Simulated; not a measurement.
# Zr2Fe4, a composed functional: a self-consistent calculation at fixed positions

Program: an electronic-structure code (development build), plane waves with its own PAW datasets. The cell is strained, with displaced atoms. It was generated, and needn't be a real material.

## Input

Lengths are in Å, energies in eV and positions fractional. Keys for the starting density, mixing and convergence are left out.

```yaml
crystal:
  lattice:
    - [-0.021303, 3.498235, 3.479231]
    - [3.45907, 0.00796, 3.449969]
    - [3.464692, 3.474594, 0.002338]
  atoms:
    - { symbol: Zr, position: [0.006278, 0.995343, 0.976396] }
    - { symbol: Zr, position: [0.257201, 0.276726, 0.203934] }
    - { symbol: Fe, position: [0.637066, 0.656383, 0.606958] }
    - { symbol: Fe, position: [0.162334, 0.638095, 0.580439] }
    - { symbol: Fe, position: [0.60541, 0.701037, 0.086087] }
    - { symbol: Fe, position: [0.661667, 0.120289, 0.64272] }
kpoints:
  mp_grid: { grid: [5, 5, 5], shift: [0.0, 0.5, 0.0] }
magnetization:
  spin_polarized: false
scf:
  occupations: { method: fermi_dirac }
  lower_state_search: "off"
hamiltonian:
  pseudopotentials: { kind: paw }
  xc: { exchange: slater, correlation: none }
basis:
  ecutwfc: 420
```

## Result

- Free energy: -25392.0404 eV per cell, -4232.0067 eV per atom (its zero depends on the PAW datasets)
- Energy extrapolated to zero smearing: -25391.8850 eV per cell
- Valence electrons: 88
- k-points at the start of the run: 63
- Spin: not polarised

Electrons near each atom are the smooth valence density's integral over a sphere (radii in Å: Zr 1.40, Fe 1.40). The spheres may overlap, only waves up to 11 Å⁻¹ are summed, and the values aren't ionic charges.

| Atom | Electrons |
|---|---|
| Zr 1 | 10.26 |
| Zr 2 | 10.23 |
| Fe 3 | 16.11 |
| Fe 4 | 16.11 |
| Fe 5 | 16.33 |
| Fe 6 | 16.29 |

Long-wave Fourier components of the smooth valence density, as its integral over the cell times exp(-iG·r), in electrons:

| h k l | d, Å | Re | Im |
|---|---|---|---|
| 1 0 0 | 4.039 | -11.5 | 9.86 |
| 1 1 1 | 4.006 | -13.7 | -6.49 |
| 0 0 1 | 4.002 | -8.70 | 11.7 |
| 0 1 0 | 3.993 | -3.65 | 16.9 |
| 1 0 1 | 3.482 | -8.56 | -1.03 |
| 0 1 1 | 3.472 | 5.23 | 0.29 |
| 1 1 0 | 3.463 | -1.15 | 1.77 |
| 2 1 1 | 2.467 | 8.18 | 0.60 |
| 1 -1 0 | 2.464 | 7.57 | 11.2 |
| 1 0 -1 | 2.462 | 9.76 | 0.77 |
| 1 1 2 | 2.453 | 7.35 | 0.29 |
| 0 1 -1 | 2.445 | 9.84 | -3.87 |
| 1 2 1 | 2.443 | 8.04 | -0.11 |
| 2 0 1 | 2.108 | 22.5 | 7.97 |

This state isn't known to be the ground state.
